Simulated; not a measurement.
# Pb4S4, Hartree-Fock: a self-consistent calculation at fixed positions

Program: an electronic-structure code (development build), plane waves with its own PAW datasets. The cell is a known structure type with other elements put in, at an estimated volume. It was generated, and needn't be a real material.

## Input

Lengths are in Å, energies in eV and positions fractional. Keys for the starting density, mixing and convergence are left out.

```yaml
crystal:
  lattice:
    - [-3.97369, 3.97369, 3.468308]
    - [3.97369, -3.97369, 3.468308]
    - [3.97369, 3.97369, -3.468308]
  atoms:
    - { symbol: Pb, position: [0.25, 0.25, 0.0] }
    - { symbol: Pb, position: [0.75, 0.75, 0.0] }
    - { symbol: Pb, position: [0.75, 0.25, 0.5] }
    - { symbol: Pb, position: [0.25, 0.75, 0.5] }
    - { symbol: S, position: [0.679, 0.179, 0.858] }
    - { symbol: S, position: [0.179, 0.321, 0.5] }
    - { symbol: S, position: [0.321, 0.821, 0.142] }
    - { symbol: S, position: [0.821, 0.679, 0.5] }
kpoints:
  mp_grid: { grid: [2, 2, 2], shift: [0, 0, 0] }
magnetization:
  spin_polarized: false
scf:
  occupations: { method: fermi_dirac }
hamiltonian:
  pseudopotentials: { kind: paw }
  xc: hf
basis:
  ecutwfc: 420
```

## Result

The hybrid ran on the mesh above. Its free energy and density were then corrected to a 4×4×3 mesh, by adding the change that a PBE run showed between the two meshes.

- Free energy: -50637.3291 eV per cell, -6329.6661 eV per atom (its zero depends on the PAW datasets)
- Valence electrons: 80
- k-points at the start of the run: 4
- Spin: not polarised

Electrons near each atom are the smooth valence density's integral over a sphere (radii in Å: Pb 1.40, S 1.32). The spheres may overlap, only waves up to 11 Å⁻¹ are summed, and the values aren't ionic charges.

| Atom | Electrons |
|---|---|
| Pb 1 | 11.61 |
| Pb 2 | 11.61 |
| Pb 3 | 11.98 |
| Pb 4 | 11.98 |
| S 5 | 5.35 |
| S 6 | 5.35 |
| S 7 | 5.35 |
| S 8 | 5.35 |

Long-wave Fourier components of the smooth valence density, as its integral over the cell times exp(-iG·r), in electrons:

| h k l | d, Å | Re | Im |
|---|---|---|---|
| 0 0 1 | 5.620 | -3.97 | 0.00 |
| 1 -1 0 | 5.620 | -3.97 | 0.00 |
| 1 -1 1 | 3.974 | 27.4 | 0.00 |
| 1 -1 -1 | 3.974 | 27.4 | 0.00 |
| 1 1 -1 | 3.468 | -20.3 | 0.00 |
| 0 1 1 | 3.163 | 8.27 | 0.00 |
| 0 1 -2 | 3.163 | -8.27 | 0.00 |
| 1 0 1 | 3.163 | -8.27 | 0.00 |
| 1 0 -2 | 3.163 | 8.27 | 0.00 |
| 1 -2 0 | 3.163 | -8.27 | 0.00 |
| 1 -2 1 | 3.163 | 8.27 | 0.00 |
| 2 -1 0 | 3.163 | 8.27 | 0.00 |
| 2 -1 -1 | 3.163 | -8.27 | 0.00 |
| 0 2 -1 | 2.951 | -1.75 | 0.00 |

This state isn't known to be the ground state.
